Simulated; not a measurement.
# F6Cs2RbCr, r2SCAN +U: a self-consistent calculation at fixed positions

Program: an electronic-structure code (development build), plane waves with its own PAW datasets. The cell is a known structure type with other elements put in, then strained and with its atoms displaced. It was generated, and needn't be a real material.

## Input

Lengths are in Å, energies in eV and positions fractional. Keys for the starting density, mixing and convergence are left out.

```yaml
crystal:
  lattice:
    - [0.012649, 4.402264, 4.440534]
    - [4.459604, 0.013297, 4.439886]
    - [4.448658, 4.39067, 0.024243]
  atoms:
    - { symbol: F, position: [0.786212, 0.228241, 0.250272] }
    - { symbol: F, position: [0.20824, 0.789257, 0.210414] }
    - { symbol: F, position: [0.223266, 0.796692, 0.738345] }
    - { symbol: F, position: [0.769493, 0.187225, 0.807723] }
    - { symbol: F, position: [0.191355, 0.196156, 0.841199] }
    - { symbol: F, position: [0.746854, 0.823819, 0.233874] }
    - { symbol: Cs, position: [0.261895, 0.24178, 0.23865] }
    - { symbol: Cs, position: [0.786212, 0.744006, 0.753508] }
    - { symbol: Rb, position: [0.506007, 0.520776, 0.456124] }
    - { symbol: Cr, position: [0.024973, 0.020758, 0.986081] }
kpoints:
  mp_grid: { grid: [4, 4, 4], shift: [0.0, 0.5, 0.5] }
magnetization:
  spin_polarized: true
scf:
  occupations: { method: methfessel_paxton, width: 0.1552 }
hamiltonian:
  pseudopotentials: { kind: paw }
  xc: r2scan
  hubbard: { projectors: atomic, sites: [{ species: Cr, l: d, u_eff: 6.86 }] }
basis:
  ecutwfc: 500
```

## Result

- Free energy: -22896.4679 eV per cell, -2289.6468 eV per atom (its zero depends on the PAW datasets)
- Energy extrapolated to zero smearing: -22896.4679 eV per cell
- Valence electrons: 83
- k-points at the start of the run: 32
- Spin: collinear
- Total spin moment of the cell: about 3.0 μB

Electrons near each atom are the smooth valence density's integral over a sphere (radii in Å: F 0.96, Cs 1.40, Rb 1.40, Cr 1.40). The spheres may overlap, only waves up to 11 Å⁻¹ are summed, and the values aren't ionic charges. The spin moments are the program's own, from other spheres that don't overlap.

| Atom | Electrons | Spin moment, μB |
|---|---|---|
| F 1 | 6.76 | -0.02 |
| F 2 | 6.82 | 0.00 |
| F 3 | 6.74 | -0.02 |
| F 4 | 6.76 | 0.00 |
| F 5 | 7.05 | 0.05 |
| F 6 | 6.75 | -0.01 |
| Cs 7 | 6.71 | 0.00 |
| Cs 8 | 6.71 | 0.00 |
| Rb 9 | 7.66 | 0.00 |
| Cr 10 | 15.37 | 1.98 |

Eigenvalues of the Hubbard occupation matrices (spin up; spin down):

- Cr 10 3d: 0.34 0.45 0.98 0.98 0.98; 0.11 0.17 0.20 0.28 0.40

Long-wave Fourier components of the smooth valence density, as its integral over the cell times exp(-iG·r), in electrons:

| h k l | d, Å | Re | Im |
|---|---|---|---|
| 1 1 1 | 5.125 | 8.38 | -2.80 |
| 1 0 0 | 5.106 | 13.0 | -0.99 |
| 0 1 0 | 5.104 | 17.1 | -0.78 |
| 0 0 1 | 5.088 | 13.4 | -2.13 |
| 0 1 1 | 4.448 | 19.0 | -3.34 |
| 1 1 0 | 4.428 | 21.0 | -3.95 |
| 1 0 1 | 4.390 | 20.5 | 1.37 |
| 1 2 1 | 3.146 | 11.0 | 1.64 |
| 1 0 -1 | 3.130 | 10.8 | -6.69 |
| 2 1 1 | 3.126 | 9.63 | -8.10 |
| 1 1 2 | 3.125 | 9.08 | -3.43 |
| 1 -1 0 | 3.124 | 10.6 | 1.28 |
| 0 1 -1 | 3.109 | 13.2 | -7.47 |
| 1 2 2 | 2.683 | 8.56 | -3.82 |

This state isn't known to be the ground state.
